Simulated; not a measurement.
# Ba2Zn2P2F2, PBE: a self-consistent calculation at fixed positions

Program: an electronic-structure code (development build), plane waves with its own PAW datasets. The cell is strained, with displaced atoms. It was generated, and needn't be a real material.

## Input

Lengths are in Å, energies in eV and positions fractional. Keys for the starting density, mixing and convergence are left out.

```yaml
crystal:
  lattice:
    - [4.20617, 0.030904, -0.008812]
    - [0.030904, 4.198723, 0.043963]
    - [-0.020052, 0.100035, 9.353426]
  atoms:
    - { symbol: Ba, position: [0.287364, 0.234725, 0.333936] }
    - { symbol: Ba, position: [0.803251, 0.72561, 0.636254] }
    - { symbol: Zn, position: [0.195833, 0.797414, 0.002053] }
    - { symbol: Zn, position: [0.751274, 0.287929, 0.001537] }
    - { symbol: P, position: [0.759096, 0.684759, 0.151676] }
    - { symbol: P, position: [0.309933, 0.245393, 0.841901] }
    - { symbol: F, position: [0.248661, 0.734854, 0.495072] }
    - { symbol: F, position: [0.724083, 0.295517, 0.490081] }
kpoints:
  mp_grid: { grid: [4, 4, 2], shift: [0.5, 0.0, 0.0] }
magnetization:
  spin_polarized: false
scf:
  occupations: { method: fermi_dirac }
  lower_state_search: "off"
hamiltonian:
  pseudopotentials: { kind: paw }
  xc: pbe
basis:
  ecutwfc: 420
```

## Result

- Free energy: -21673.6623 eV per cell, -2709.2078 eV per atom (its zero depends on the PAW datasets)
- Energy extrapolated to zero smearing: -21673.6620 eV per cell
- Valence electrons: 68
- k-points at the start of the run: 16
- Spin: not polarised

Electrons near each atom are the smooth valence density's integral over a sphere (radii in Å: Ba 1.40, Zn 1.40, P 1.39, F 0.96). The spheres may overlap, only waves up to 11 Å⁻¹ are summed, and the values aren't ionic charges.

| Atom | Electrons |
|---|---|
| Ba 1 | 7.44 |
| Ba 2 | 7.47 |
| Zn 3 | 11.28 |
| Zn 4 | 11.43 |
| P 5 | 4.62 |
| P 6 | 4.44 |
| F 7 | 6.75 |
| F 8 | 6.76 |

Long-wave Fourier components of the smooth valence density, as its integral over the cell times exp(-iG·r), in electrons:

| h k l | d, Å | Re | Im |
|---|---|---|---|
| 0 0 1 | 9.352 | 4.30 | -1.73 |
| 0 0 2 | 4.676 | 26.5 | -0.10 |
| 1 0 0 | 4.206 | 1.94 | 0.55 |
| 0 1 0 | 4.198 | -3.30 | -0.20 |
| 0 1 1 | 3.860 | -1.20 | -1.02 |
| 1 0 -1 | 3.842 | 6.30 | -1.05 |
| 1 0 1 | 3.829 | 0.13 | 1.41 |
| 0 1 -1 | 3.800 | 6.14 | -1.31 |
| 0 1 2 | 3.157 | 9.48 | 3.06 |
| 1 0 -2 | 3.134 | -7.30 | 4.70 |
| 1 0 2 | 3.120 | 12.3 | -1.14 |
| 0 0 3 | 3.117 | 8.99 | -0.41 |
| 0 1 -2 | 3.091 | -12.0 | 0.18 |
| 1 1 0 | 2.993 | 17.3 | -0.74 |

This state isn't known to be the ground state.
